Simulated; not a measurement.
# Cu2Yb2Ge2, PBE with spin-orbit coupling: a self-consistent calculation at fixed positions

Program: an electronic-structure code (development build), plane waves with its own PAW datasets. The cell is strained, with displaced atoms. It was generated, and needn't be a real material.

## Input

Lengths are in Å, energies in eV and positions fractional. Keys for the starting density, mixing and convergence are left out.

```yaml
crystal:
  lattice:
    - [2.117613, 3.650432, 0.078634]
    - [-2.259294, 3.732232, 0.117478]
    - [-0.064892, 0.189148, 6.934786]
  atoms:
    - { symbol: Cu, position: [0.325886, 0.371105, 0.717589], spin: 1, spin_axis: [-0.00935, 0.02726, 0.99958] }
    - { symbol: Cu, position: [0.631417, 0.677135, 0.2093], spin: 1, spin_axis: [-0.00935, 0.02726, 0.99958] }
    - { symbol: Yb, position: [0.980412, 0.005195, 0.997997], spin: 1, spin_axis: [-0.00935, 0.02726, 0.99958] }
    - { symbol: Yb, position: [0.991731, 0.998467, 0.502846], spin: 1, spin_axis: [-0.00935, 0.02726, 0.99958] }
    - { symbol: Ge, position: [0.332706, 0.309892, 0.249853] }
    - { symbol: Ge, position: [0.672493, 0.677692, 0.777105] }
kpoints:
  mp_grid: { grid: [5, 5, 3], shift: [0.5, 0.5, 0.0] }
magnetization:
  noncollinear: true
  spin_orbit: true
scf:
  occupations: { method: fermi_dirac, width: 0.0495 }
hamiltonian:
  pseudopotentials: { kind: paw_fr }
  xc: pbe
basis:
  ecutwfc: 420
```

## Result

- Free energy: -49466.1560 eV per cell, -8244.3593 eV per atom (its zero depends on the PAW datasets)
- Energy extrapolated to zero smearing: -49466.1049 eV per cell
- Valence electrons: 114
- k-points at the start of the run: 75
- Spin: spinor wavefunctions
- Total spin moment of the cell: about (0.0, 0.0, 0.0) μB

Electrons near each atom are the smooth valence density's integral over a sphere (radii in Å: Cu 1.40, Yb 1.40, Ge 1.40). The spheres may overlap, only waves up to 11 Å⁻¹ are summed, and the values aren't ionic charges. The spin moments are the program's own, under a smooth weight round each atom that overlaps its neighbours', so an atom can show some of a neighbour's spin and they needn't add up to the total.

| Atom | Electrons | Spin moment (x, y, z), μB |
|---|---|---|
| Cu 1 | 18.66 | 0.00, 0.00, 0.00 |
| Cu 2 | 18.69 | 0.00, 0.00, 0.00 |
| Yb 3 | 22.08 | -0.01, 0.01, -0.03 |
| Yb 4 | 22.06 | 0.01, 0.00, 0.03 |
| Ge 5 | 13.11 | 0.00, 0.00, 0.00 |
| Ge 6 | 13.13 | 0.00, 0.00, 0.00 |

Long-wave Fourier components of the smooth valence density, as the integral over the cell of the density times exp(-iG·r), in electrons:

| h k l | d, Å | Re | Im |
|---|---|---|---|
| 0 0 1 | 6.927 | 3.13 | 0.70 |
| 0 1 0 | 3.824 | 10.1 | 2.00 |
| 1 0 0 | 3.702 | 7.98 | 0.94 |
| 1 1 0 | 3.685 | 12.4 | 2.68 |
| 0 0 2 | 3.463 | -12.5 | -10.4 |
| 0 1 1 | 3.409 | 4.97 | 2.65 |
| 1 1 1 | 3.328 | -13.1 | -6.00 |
| 0 1 -1 | 3.290 | -5.67 | 10.4 |
| 1 0 1 | 3.282 | 4.05 | 12.3 |
| 1 0 -1 | 3.248 | -8.25 | 4.26 |
| 1 1 -1 | 3.184 | 10.2 | -8.66 |
| 0 1 2 | 2.623 | 50.2 | 3.97 |
| 1 1 2 | 2.594 | 49.7 | 3.57 |
| 1 0 2 | 2.545 | 48.4 | 10.6 |

This state isn't known to be the ground state.
